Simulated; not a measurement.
# HoCo3B2, PBE: a self-consistent calculation at fixed positions

Program: an electronic-structure code (development build), plane waves with its own PAW datasets. The cell is disordered. It was generated, and needn't be a real material.

## Input

Lengths are in Å, energies in eV and positions fractional. Keys for the starting density, mixing and convergence are left out.

```yaml
crystal:
  lattice:
    - [4.13264, -1.010133, -0.2862]
    - [-0.924969, 3.698848, -0.63099]
    - [0.402259, 0.791283, 4.668378]
  atoms:
    - { symbol: Ho, position: [0.133982, 0.568436, 0.649994] }
    - { symbol: Co, position: [0.509435, 0.247676, 0.321874] }
    - { symbol: Co, position: [0.756762, 0.87508, 0.44387] }
    - { symbol: Co, position: [0.510895, 0.261811, 0.854313] }
    - { symbol: B, position: [0.872616, 0.124379, 0.018258] }
    - { symbol: B, position: [0.879514, 0.684404, 0.091935] }
kpoints:
  mp_grid: { grid: [5, 5, 4], shift: [0.0, 0.0, 0.0] }
magnetization:
  spin_polarized: false
scf:
  occupations: { method: fermi_dirac }
  lower_state_search: "off"
hamiltonian:
  pseudopotentials: { kind: paw }
  xc: pbe
basis:
  ecutwfc: 420
```

## Result

- Free energy: -27004.4369 eV per cell, -4500.7395 eV per atom (its zero depends on the PAW datasets)
- Energy extrapolated to zero smearing: -27004.0715 eV per cell
- Valence electrons: 78
- k-points at the start of the run: 51
- Spin: not polarised

Electrons near each atom are the smooth valence density's integral over a sphere (radii in Å: Ho 1.40, Co 1.39, B 1.15). The spheres may overlap, only waves up to 11 Å⁻¹ are summed, and the values aren't ionic charges.

| Atom | Electrons |
|---|---|
| Ho 1 | 19.52 |
| Co 2 | 17.20 |
| Co 3 | 17.26 |
| Co 4 | 17.28 |
| B 5 | 2.88 |
| B 6 | 3.06 |

Long-wave Fourier components of the smooth valence density, as its integral over the cell times exp(-iG·r), in electrons:

| h k l | d, Å | Re | Im |
|---|---|---|---|
| 0 0 1 | 4.748 | -17.5 | 5.77 |
| 1 0 0 | 3.810 | -14.3 | 6.74 |
| 0 1 0 | 3.453 | -4.33 | -10.8 |
| 1 -1 0 | 3.439 | -4.09 | -11.7 |
| 1 0 -1 | 3.026 | -19.5 | -11.8 |
| 1 0 1 | 2.920 | 6.75 | 3.83 |
| 0 1 -1 | 2.841 | 0.81 | 0.01 |
| 1 -1 1 | 2.788 | -3.74 | -24.6 |
| 1 -1 -1 | 2.782 | 2.37 | -0.51 |
| 0 1 1 | 2.747 | -3.45 | -26.0 |
| 0 0 2 | 2.374 | -3.54 | 14.7 |
| 1 1 0 | 2.128 | -7.74 | 37.2 |
| 2 -1 0 | 2.117 | -7.29 | 37.2 |
| 1 0 -2 | 2.049 | 21.3 | 32.7 |

This state isn't known to be the ground state.
